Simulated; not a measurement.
# PrCuGa3, r2SCAN: a self-consistent calculation at fixed positions

Program: an electronic-structure code (development build), plane waves with its own PAW datasets. The cell is a known structure type with other elements put in, at an estimated volume. It was generated, and needn't be a real material.

## Input

Lengths are in Å, energies in eV and positions fractional. Keys for the starting density, mixing and convergence are left out.

```yaml
crystal:
  lattice:
    - [0.0, 4.170757, 0.0]
    - [4.170757, 0.0, 0.0]
    - [2.085379, 2.085379, -5.312354]
  atoms:
    - { symbol: Pr, position: [0.1483, 0.1483, 0.7034] }
    - { symbol: Cu, position: [0.52047, 0.52047, 0.95906] }
    - { symbol: Ga, position: [0.89813, 0.39813, 0.20374] }
    - { symbol: Ga, position: [0.39813, 0.89813, 0.20374] }
    - { symbol: Ga, position: [0.74362, 0.74362, 0.51276] }
kpoints:
  mp_grid: { grid: [5, 5, 4], shift: [0.0, 0.0, 0.0] }
magnetization:
  spin_polarized: false
scf:
  occupations: { method: fermi_dirac }
  lower_state_search: standard
hamiltonian:
  pseudopotentials: { kind: paw }
  xc: r2scan
basis:
  ecutwfc: 500
```

## Result

- Free energy: -24952.2290 eV per cell, -4990.4458 eV per atom (its zero depends on the PAW datasets)
- Energy extrapolated to zero smearing: -24952.0532 eV per cell
- Valence electrons: 71
- k-points at the start of the run: 33
- Spin: not polarised

Electrons near each atom are the smooth valence density's integral over a sphere (radii in Å: Pr 1.40, Cu 1.40, Ga 1.40). The spheres may overlap, only waves up to 11 Å⁻¹ are summed, and the values aren't ionic charges.

| Atom | Electrons |
|---|---|
| Pr 1 | 10.35 |
| Cu 2 | 18.86 |
| Ga 3 | 12.19 |
| Ga 4 | 12.19 |
| Ga 5 | 12.34 |

Long-wave Fourier components of the smooth valence density, as its integral over the cell times exp(-iG·r), in electrons:

| h k l | d, Å | Re | Im |
|---|---|---|---|
| 0 0 1 | 5.312 | 9.16 | -7.26 |
| 0 1 0 | 3.882 | -11.9 | 6.33 |
| 0 1 1 | 3.882 | -11.9 | -6.33 |
| 1 0 0 | 3.882 | -11.9 | 6.33 |
| 1 0 1 | 3.882 | -11.9 | -6.33 |
| 1 1 1 | 2.949 | 10.8 | 0.00 |
| 1 -1 0 | 2.949 | 10.8 | 0.00 |
| 0 1 -1 | 2.700 | -16.2 | -4.89 |
| 1 0 -1 | 2.700 | -16.2 | -4.89 |
| 0 1 2 | 2.700 | -16.2 | 4.90 |
| 1 0 2 | 2.700 | -16.2 | 4.90 |
| 0 0 2 | 2.656 | 2.43 | -6.42 |
| 1 1 0 | 2.579 | -1.27 | -24.2 |
| 1 1 2 | 2.579 | -1.27 | 24.2 |

This state isn't known to be the ground state.
